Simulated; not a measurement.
# CdIn2Te4, BLYP: a self-consistent calculation at fixed positions

Program: an electronic-structure code (development build), plane waves with its own PAW datasets. The cell is a slab in vacuum. It was generated, and needn't be a real material.

## Input

Lengths are in Å, energies in eV and positions fractional. Keys for the starting density, mixing and convergence are left out.

```yaml
crystal:
  lattice:
    - [6.202072, 0.0, 0.0]
    - [3.273032, -6.710649, 0.0]
    - [0.0, 0.0, 21.29618637]
  atoms:
    - { symbol: Cd, position: [0.959816, 0.07625, 0.43544134] }
    - { symbol: In, position: [0.330974, 0.316608, 0.5652814] }
    - { symbol: In, position: [0.65202, 0.698671, 0.50467528] }
    - { symbol: Te, position: [0.236774, 0.983121, 0.54240467] }
    - { symbol: Te, position: [0.536736, 0.400475, 0.46103375] }
    - { symbol: Te, position: [0.843044, 0.794971, 0.3991325] }
    - { symbol: Te, position: [0.949668, 0.605596, 0.60086751] }
kpoints:
  mp_grid: { grid: [3, 3, 1], shift: [0.5, 0.5, 0.0] }
magnetization:
  spin_polarized: false
scf:
  occupations: { method: fermi_dirac, width: 0.0236 }
  lower_state_search: "off"
hamiltonian:
  pseudopotentials: { kind: paw }
  xc: blyp
efield:
  axis: 3
  dipole_correction: true
basis:
  ecutwfc: 420
```

## Result

- Free energy: -47487.0346 eV per cell, -6783.8621 eV per atom (its zero depends on the PAW datasets)
- Energy extrapolated to zero smearing: -47487.0346 eV per cell
- Valence electrons: 110
- k-points at the start of the run: 5
- Spin: not polarised

Electrons near each atom are the smooth valence density's integral over a sphere (radii in Å: Cd 1.40, In 1.40, Te 1.40). The spheres may overlap, only waves up to 11 Å⁻¹ are summed, and the values aren't ionic charges.

| Atom | Electrons |
|---|---|
| Cd 1 | 18.78 |
| In 2 | 11.51 |
| In 3 | 11.61 |
| Te 4 | 14.19 |
| Te 5 | 14.16 |
| Te 6 | 14.15 |
| Te 7 | 14.25 |

Long-wave Fourier components of the smooth valence density, as its integral over the cell times exp(-iG·r), in electrons:

| h k l | d, Å | Re | Im |
|---|---|---|---|
| 0 0 1 | 21.296 | -98.7 | -2.03 |
| 0 0 2 | 10.648 | 69.4 | 3.71 |
| 0 0 3 | 7.099 | -32.9 | -4.75 |
| 0 1 0 | 6.711 | 3.28 | 7.81 |
| 0 1 1 | 6.400 | -2.64 | -15.7 |
| 0 1 -1 | 6.400 | -4.63 | 5.63 |
| 1 1 0 | 5.684 | -2.35 | 2.90 |
| 0 1 2 | 5.677 | 3.42 | 15.1 |
| 0 1 -2 | 5.677 | 4.98 | -18.0 |
| 1 0 0 | 5.574 | 13.9 | 8.92 |
| 1 1 1 | 5.492 | 2.94 | -13.9 |
| 1 1 -1 | 5.492 | -4.15 | 14.1 |
| 1 0 1 | 5.393 | 4.17 | -8.76 |
| 1 0 -1 | 5.393 | -22.7 | -4.52 |

This state isn't known to be the ground state.
